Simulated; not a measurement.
# Eu2As2Mn2F2, PBE: a self-consistent calculation at fixed positions

Program: an electronic-structure code (development build), plane waves with its own PAW datasets. The cell is strained, with displaced atoms. It was generated, and needn't be a real material.

## Input

Lengths are in Å, energies in eV and positions fractional. Keys for the starting density, mixing and convergence are left out.

```yaml
crystal:
  lattice:
    - [4.065183, 0.006518, 0.003157]
    - [0.006518, 4.063013, 0.009027]
    - [0.006956, 0.019892, 9.009109]
  atoms:
    - { symbol: Eu, position: [0.487986, 0.004737, 0.334231] }
    - { symbol: Eu, position: [0.984831, 0.490624, 0.660277] }
    - { symbol: As, position: [0.008917, 0.51258, 0.168993] }
    - { symbol: As, position: [0.496353, 0.999393, 0.823448] }
    - { symbol: Mn, position: [0.0208, 0.007144, 0.004809] }
    - { symbol: Mn, position: [0.500291, 0.497517, 0.993909] }
    - { symbol: F, position: [0.489016, 0.527055, 0.495713] }
    - { symbol: F, position: [0.995646, 0.994791, 0.493414] }
kpoints:
  mp_grid: { grid: [5, 5, 2], shift: [0.5, 0.5, 0.0] }
magnetization:
  spin_polarized: false
scf:
  occupations: { method: fermi_dirac }
  lower_state_search: "off"
hamiltonian:
  pseudopotentials: { kind: paw }
  xc: pbe
basis:
  ecutwfc: 420
```

## Result

- Free energy: -36653.8565 eV per cell, -4581.7321 eV per atom (its zero depends on the PAW datasets)
- Energy extrapolated to zero smearing: -36652.8717 eV per cell
- Valence electrons: 108
- k-points at the start of the run: 26
- Spin: not polarised

Electrons near each atom are the smooth valence density's integral over a sphere (radii in Å: Eu 1.40, As 1.40, Mn 1.40, F 0.96). The spheres may overlap, only waves up to 11 Å⁻¹ are summed, and the values aren't ionic charges.

| Atom | Electrons |
|---|---|
| Eu 1 | 14.69 |
| Eu 2 | 14.68 |
| As 3 | 14.20 |
| As 4 | 14.17 |
| Mn 5 | 14.38 |
| Mn 6 | 14.37 |
| F 7 | 6.71 |
| F 8 | 6.71 |

Long-wave Fourier components of the smooth valence density, as its integral over the cell times exp(-iG·r), in electrons:

| h k l | d, Å | Re | Im |
|---|---|---|---|
| 0 0 1 | 9.009 | 12.1 | -0.32 |
| 0 0 2 | 4.505 | 11.9 | -0.01 |
| 1 0 0 | 4.065 | -0.13 | -2.53 |
| 0 1 0 | 4.063 | 0.13 | 0.43 |
| 0 1 1 | 3.710 | 0.83 | -1.11 |
| 1 0 1 | 3.708 | -2.01 | -3.51 |
| 1 0 -1 | 3.703 | 2.09 | -0.14 |
| 0 1 -1 | 3.698 | -1.28 | -0.79 |
| 0 1 2 | 3.024 | -1.04 | 32.9 |
| 1 0 2 | 3.020 | 2.42 | -36.2 |
| 1 0 -2 | 3.016 | 0.22 | 33.8 |
| 0 1 -2 | 3.010 | -1.63 | -31.9 |
| 0 0 3 | 3.003 | 9.03 | -1.31 |
| 1 1 0 | 2.878 | -7.24 | -2.65 |

This state isn't known to be the ground state.
